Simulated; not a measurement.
# Hf, a composed functional: a self-consistent calculation at fixed positions

Program: an electronic-structure code (development build), plane waves with its own PAW datasets. The system is an isolated atom, molecule or cluster in a periodic box.

## Input

Lengths are in Å, energies in eV and positions fractional. Keys for the starting density, mixing and convergence are left out.

```yaml
crystal:
  lattice:
    - [7.475706, 0.0, 0.0]
    - [0.0, 7.056393, 0.0]
    - [0.0, 0.0, 7.454502]
  atoms:
    - { symbol: Hf, position: [0.5, 0.5, 0.5], spin: 0.09 }
kpoints:
  mp_grid: { grid: [1, 1, 1], shift: [0.0, 0.0, 0.0] }
magnetization:
  spin_polarized: true
scf:
  occupations: { method: fermi_dirac }
  lower_state_search: "off"
hamiltonian:
  pseudopotentials: { kind: paw }
  xc: { exchange: rpbe, correlation: lyp }
basis:
  ecutwfc: 420
```

## Result

- Free energy: -15717.5027 eV per cell, -15717.5027 eV per atom (its zero depends on the PAW datasets)
- Valence electrons: 26
- Spin: collinear
- Total spin moment of the cell: about -2.0 μB

Electrons near each atom are the smooth valence density's integral over a sphere (radii in Å: Hf 1.40). The spheres may overlap, only waves up to 11 Å⁻¹ are summed, and the values aren't ionic charges. The spin moments are the program's own, from other spheres that don't overlap.

| Atom | Electrons | Spin moment, μB |
|---|---|---|
| Hf 1 | 23.65 | -1.97 |

Long-wave Fourier components of the smooth valence density, as its integral over the cell times exp(-iG·r), in electrons:

| h k l | d, Å | Re | Im |
|---|---|---|---|
| 1 0 0 | 7.476 | -23.9 | 0.00 |
| 0 0 1 | 7.455 | -23.8 | 0.00 |
| 0 1 0 | 7.056 | -23.6 | 0.00 |
| 1 0 1 | 5.279 | 22.1 | 0.00 |
| 1 0 -1 | 5.279 | 22.1 | 0.00 |
| 1 1 0 | 5.131 | 21.9 | 0.00 |
| 1 -1 0 | 5.131 | 21.9 | 0.00 |
| 0 1 1 | 5.125 | 21.9 | 0.00 |
| 0 1 -1 | 5.125 | 21.9 | 0.00 |
| 1 1 1 | 4.227 | -20.5 | 0.00 |
| 1 1 -1 | 4.227 | -20.5 | 0.00 |
| 1 -1 1 | 4.227 | -20.5 | 0.00 |
| 1 -1 -1 | 4.227 | -20.5 | 0.00 |
| 2 0 0 | 3.738 | 19.7 | 0.00 |

This state isn't known to be the ground state.
